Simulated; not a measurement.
# NaBiCs2Cl6, r2SCAN: a self-consistent calculation at fixed positions

Program: an electronic-structure code (development build), plane waves with its own PAW datasets. The cell is a slab in vacuum. It was generated, and needn't be a real material.

## Input

Lengths are in Å, energies in eV and positions fractional. Keys for the starting density, mixing and convergence are left out.

```yaml
crystal:
  lattice:
    - [7.466102, 0.0, 0.0]
    - [3.581619, 6.510125, 0.0]
    - [0.0, 0.0, 21.7532116]
  atoms:
    - { symbol: Na, position: [0.046619, 0.050465, 0.3907469] }
    - { symbol: Bi, position: [0.713476, 0.696891, 0.53971289] }
    - { symbol: Cs, position: [0.38407, 0.382779, 0.46238409] }
    - { symbol: Cs, position: [0.037576, 0.036357, 0.60876353] }
    - { symbol: Cl, position: [0.872987, 0.36769, 0.46969721] }
    - { symbol: Cl, position: [0.356244, 0.879915, 0.46287366] }
    - { symbol: Cl, position: [0.539852, 0.01465, 0.60753294] }
    - { symbol: Cl, position: [0.046018, 0.512434, 0.6092531] }
    - { symbol: Cl, position: [0.561182, 0.537359, 0.60825987] }
    - { symbol: Cl, position: [0.864796, 0.858029, 0.46730351] }
kpoints:
  mp_grid: { grid: [3, 3, 1], shift: [0.5, 0.0, 0.0] }
magnetization:
  spin_polarized: false
scf:
  occupations: { method: fermi_dirac }
  lower_state_search: "off"
hamiltonian:
  pseudopotentials: { kind: paw }
  xc: r2scan
efield:
  axis: 3
  dipole_correction: true
basis:
  ecutwfc: 500
```

## Result

- Free energy: -31788.9033 eV per cell, -3178.8903 eV per atom (its zero depends on the PAW datasets)
- Energy extrapolated to zero smearing: -31788.9033 eV per cell
- Valence electrons: 84
- k-points at the start of the run: 5
- Spin: not polarised

Electrons near each atom are the smooth valence density's integral over a sphere (radii in Å: Na 1.40, Bi 1.40, Cs 1.40, Cl 1.28). The spheres may overlap, only waves up to 11 Å⁻¹ are summed, and the values aren't ionic charges.

| Atom | Electrons |
|---|---|
| Na 1 | 8.21 |
| Bi 2 | 12.71 |
| Cs 3 | 6.66 |
| Cs 4 | 6.67 |
| Cl 5 | 6.26 |
| Cl 6 | 6.23 |
| Cl 7 | 6.23 |
| Cl 8 | 6.19 |
| Cl 9 | 6.25 |
| Cl 10 | 6.27 |

Long-wave Fourier components of the smooth valence density, as the integral over the cell of the density times exp(-iG·r), in electrons:

| h k l | d, Å | Re | Im |
|---|---|---|---|
| 0 0 1 | 21.753 | -73.1 | 10.5 |
| 0 0 2 | 10.877 | 45.7 | -14.1 |
| 0 0 3 | 7.251 | -14.7 | 8.75 |
| 1 0 0 | 6.542 | 5.07 | 10.2 |
| 0 1 0 | 6.510 | 3.27 | 9.21 |
| 1 1 0 | 6.412 | -4.05 | -13.1 |
| 1 0 1 | 6.264 | -8.44 | -14.8 |
| 1 0 -1 | 6.264 | 1.72 | -5.51 |
| 0 1 1 | 6.237 | -5.92 | -14.7 |
| 0 1 -1 | 6.237 | 2.54 | -3.84 |
| 1 1 1 | 6.150 | 5.23 | 4.17 |
| 1 1 -1 | 6.150 | 4.66 | 18.5 |
| 1 0 2 | 5.606 | 8.03 | 17.3 |
| 1 0 -2 | 5.606 | -9.63 | 2.51 |

This state isn't known to be the ground state.
